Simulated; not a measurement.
# AsCd, r2SCAN: a self-consistent calculation at fixed positions

Program: an electronic-structure code (development build), plane waves with its own PAW datasets. The cell is a known structure type with other elements put in, at an estimated volume, with no exact symmetry. It was generated, and needn't be a real material.

## Input

Lengths are in Å, energies in eV and positions fractional. Keys for the starting density, mixing and convergence are left out.

```yaml
crystal:
  lattice:
    - [-0.0527474, 2.60696432, 2.80559897]
    - [2.67040927, -0.02382147, 2.77667304]
    - [2.69151612, 2.59914426, -0.04492734]
  atoms:
    - { symbol: As, position: [0.564065, 0.457476, 0.471924] }
    - { symbol: Cd, position: [0.047414, 0.976812, 0.992805] }
kpoints:
  mp_grid: { grid: [6, 6, 6], shift: [0.5, 0.5, 0.5] }
magnetization:
  spin_polarized: false
scf:
  occupations: { method: fermi_dirac }
  lower_state_search: "off"
hamiltonian:
  pseudopotentials: { kind: paw }
  xc: r2scan
basis:
  ecutwfc: 500
```

## Result

- Free energy: -13132.4428 eV per cell, -6566.2214 eV per atom (its zero depends on the PAW datasets)
- Energy extrapolated to zero smearing: -13132.4278 eV per cell
- Valence electrons: 35
- k-points at the start of the run: 108
- Spin: not polarised

Electrons near each atom are the smooth valence density's integral over a sphere (radii in Å: As 1.40, Cd 1.40). The spheres may overlap, only waves up to 11 Å⁻¹ are summed, and the values aren't ionic charges.

| Atom | Electrons |
|---|---|
| As 1 | 14.15 |
| Cd 2 | 18.87 |

Long-wave Fourier components of the smooth valence density, as its integral over the cell times exp(-iG·r), in electrons:

| h k l | d, Å | Re | Im |
|---|---|---|---|
| 1 0 0 | 3.161 | 3.72 | 0.00 |
| 0 0 1 | 3.147 | 3.63 | -1.20 |
| 0 1 0 | 3.119 | 3.69 | -0.73 |
| 1 1 1 | 3.081 | 3.34 | -1.89 |
| 1 1 0 | 2.813 | 22.2 | -3.25 |
| 0 1 1 | 2.707 | 20.7 | 6.36 |
| 1 0 1 | 2.615 | 20.6 | -5.07 |
| 1 0 -1 | 1.977 | 14.5 | -6.91 |
| 1 2 1 | 1.925 | 15.3 | 2.42 |
| 0 1 -1 | 1.921 | 15.5 | 1.50 |
| 2 1 1 | 1.909 | 14.4 | -5.83 |
| 1 -1 0 | 1.892 | 13.0 | -7.85 |
| 1 1 2 | 1.869 | 14.9 | 0.91 |
| 1 1 -1 | 1.692 | 1.54 | 0.39 |

This state isn't known to be the ground state.
